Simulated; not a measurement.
# Y2O4Cu2, r2SCAN0: a self-consistent calculation at fixed positions

Program: an electronic-structure code (development build), plane waves with its own PAW datasets. The cell matches entry 1531596 of the Crystallography Open Database, at 1.032 times its volume per atom.

## Input

Lengths are in Å, energies in eV and positions fractional. Keys for the starting density, mixing and convergence are left out.

```yaml
crystal:
  lattice:
    - [1.788334, 3.097481, 0.0]
    - [-1.788334, 3.097481, 0.0]
    - [0.0, 0.0, 11.525346]
  atoms:
    - { symbol: "Y", position: [0.0, 0.0, 0.0] }
    - { symbol: "Y", position: [0.0, 0.0, 0.5] }
    - { symbol: O, position: [0.3333, 0.3334, 0.0905] }
    - { symbol: O, position: [0.6666, 0.6667, 0.5905] }
    - { symbol: O, position: [0.3333, 0.3334, 0.4095] }
    - { symbol: O, position: [0.6667, 0.6667, 0.9095] }
    - { symbol: Cu, position: [0.3333, 0.3334, 0.25] }
    - { symbol: Cu, position: [0.6666, 0.6667, 0.75] }
kpoints:
  mp_grid: { grid: [4, 4, 1], shift: [0, 0, 0] }
magnetization:
  spin_polarized: false
scf:
  occupations: { method: fermi_dirac }
hamiltonian:
  pseudopotentials: { kind: paw }
  xc: r2scan0
basis:
  ecutwfc: 500
```

## Result

The hybrid ran on the mesh above. Its free energy and density were then corrected to a 6×6×2 mesh, by adding the change that an r2SCAN run showed between the two meshes.

- Free energy: -23260.2476 eV per cell, -2907.5310 eV per atom (its zero depends on the PAW datasets)
- Valence electrons: 84
- k-points at the start of the run: 10
- Spin: not polarised

Electrons near each atom are the smooth valence density's integral over a sphere (radii in Å: Y 1.40, O 0.95, Cu 1.40). The spheres may overlap, only waves up to 11 Å⁻¹ are summed, and the values aren't ionic charges.

| Atom | Electrons |
|---|---|
| Y 1 | 8.86 |
| Y 2 | 8.85 |
| O 3 | 5.77 |
| O 4 | 5.77 |
| O 5 | 5.77 |
| O 6 | 5.77 |
| Cu 7 | 19.00 |
| Cu 8 | 19.00 |

Long-wave Fourier components of the smooth valence density, as its integral over the cell times exp(-iG·r), in electrons:

| h k l | d, Å | Re | Im |
|---|---|---|---|
| 0 0 2 | 5.763 | -8.38 | 0.00 |
| 0 1 0 | 3.098 | -13.4 | 0.01 |
| 1 0 0 | 3.098 | -13.4 | -0.01 |
| 1 1 0 | 3.098 | -13.4 | 0.00 |
| 0 1 1 | 2.991 | -33.7 | 0.01 |
| 0 1 -1 | 2.991 | 33.7 | -0.01 |
| 1 0 1 | 2.991 | -33.7 | -0.01 |
| 1 0 -1 | 2.991 | 33.7 | 0.01 |
| 1 1 1 | 2.991 | 33.7 | 0.00 |
| 1 1 -1 | 2.991 | -33.7 | 0.00 |
| 0 0 4 | 2.881 | 27.4 | 0.00 |
| 0 1 2 | 2.728 | 19.7 | 0.00 |
| 0 1 -2 | 2.728 | 19.7 | 0.00 |
| 1 0 2 | 2.728 | 19.7 | 0.01 |

This state isn't known to be the ground state.
